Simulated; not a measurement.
# LuNaS2, PBE: a self-consistent calculation at fixed positions

Program: an electronic-structure code (development build), plane waves with its own PAW datasets. The cell is a known structure type with other elements put in, at an estimated volume. It was generated, and needn't be a real material.

## Input

Lengths are in Å, energies in eV and positions fractional. Keys for the starting density, mixing and convergence are left out.

```yaml
crystal:
  lattice:
    - [3.683845, 0.0, 0.0]
    - [-1.841922, 3.190309, 0.0]
    - [-1.841922, 1.063436, 6.800822]
  atoms:
    - { symbol: Lu, position: [0.5, 0.5, 0.5] }
    - { symbol: Na, position: [0.0, 0.0, 0.0] }
    - { symbol: S, position: [0.23369, 0.76631, 0.70107] }
    - { symbol: S, position: [0.76631, 0.23369, 0.29893] }
kpoints:
  mp_grid: { grid: [6, 6, 3], shift: [0.0, 0.0, 0.0] }
magnetization:
  spin_polarized: false
scf:
  occupations: { method: gaussian, width: 0.0378 }
  lower_state_search: "off"
hamiltonian:
  pseudopotentials: { kind: paw }
  xc: pbe
basis:
  ecutwfc: 420
```

## Result

- Free energy: -18029.5967 eV per cell, -4507.3992 eV per atom (its zero depends on the PAW datasets)
- Energy extrapolated to zero smearing: -18029.5967 eV per cell
- Valence electrons: 46
- k-points at the start of the run: 34
- Spin: not polarised

Electrons near each atom are the smooth valence density's integral over a sphere (radii in Å: Lu 1.40, Na 1.40, S 1.32). The spheres may overlap, only waves up to 11 Å⁻¹ are summed, and the values aren't ionic charges.

| Atom | Electrons |
|---|---|
| Lu 1 | 23.22 |
| Na 2 | 8.25 |
| S 3 | 5.58 |
| S 4 | 5.58 |

Long-wave Fourier components of the smooth valence density, as its integral over the cell times exp(-iG·r), in electrons:

| h k l | d, Å | Re | Im |
|---|---|---|---|
| 0 0 1 | 6.801 | -17.7 | 0.00 |
| 0 0 2 | 3.400 | 20.0 | 0.00 |
| 1 0 0 | 3.152 | -10.3 | 0.00 |
| 1 -1 -1 | 3.152 | -10.3 | 0.00 |
| 0 1 0 | 3.152 | -10.3 | 0.00 |
| 1 0 -1 | 3.045 | 18.6 | 0.00 |
| 1 -1 0 | 3.045 | 18.6 | 0.00 |
| 0 1 1 | 3.045 | 18.6 | 0.00 |
| 1 -1 -2 | 2.705 | 26.6 | 0.00 |
| 0 1 -1 | 2.705 | 26.6 | 0.00 |
| 1 0 1 | 2.705 | 26.6 | 0.00 |
| 0 1 2 | 2.513 | -7.34 | 0.00 |
| 1 0 -2 | 2.513 | -7.34 | 0.00 |
| 1 -1 1 | 2.513 | -7.34 | 0.00 |

This state isn't known to be the ground state.
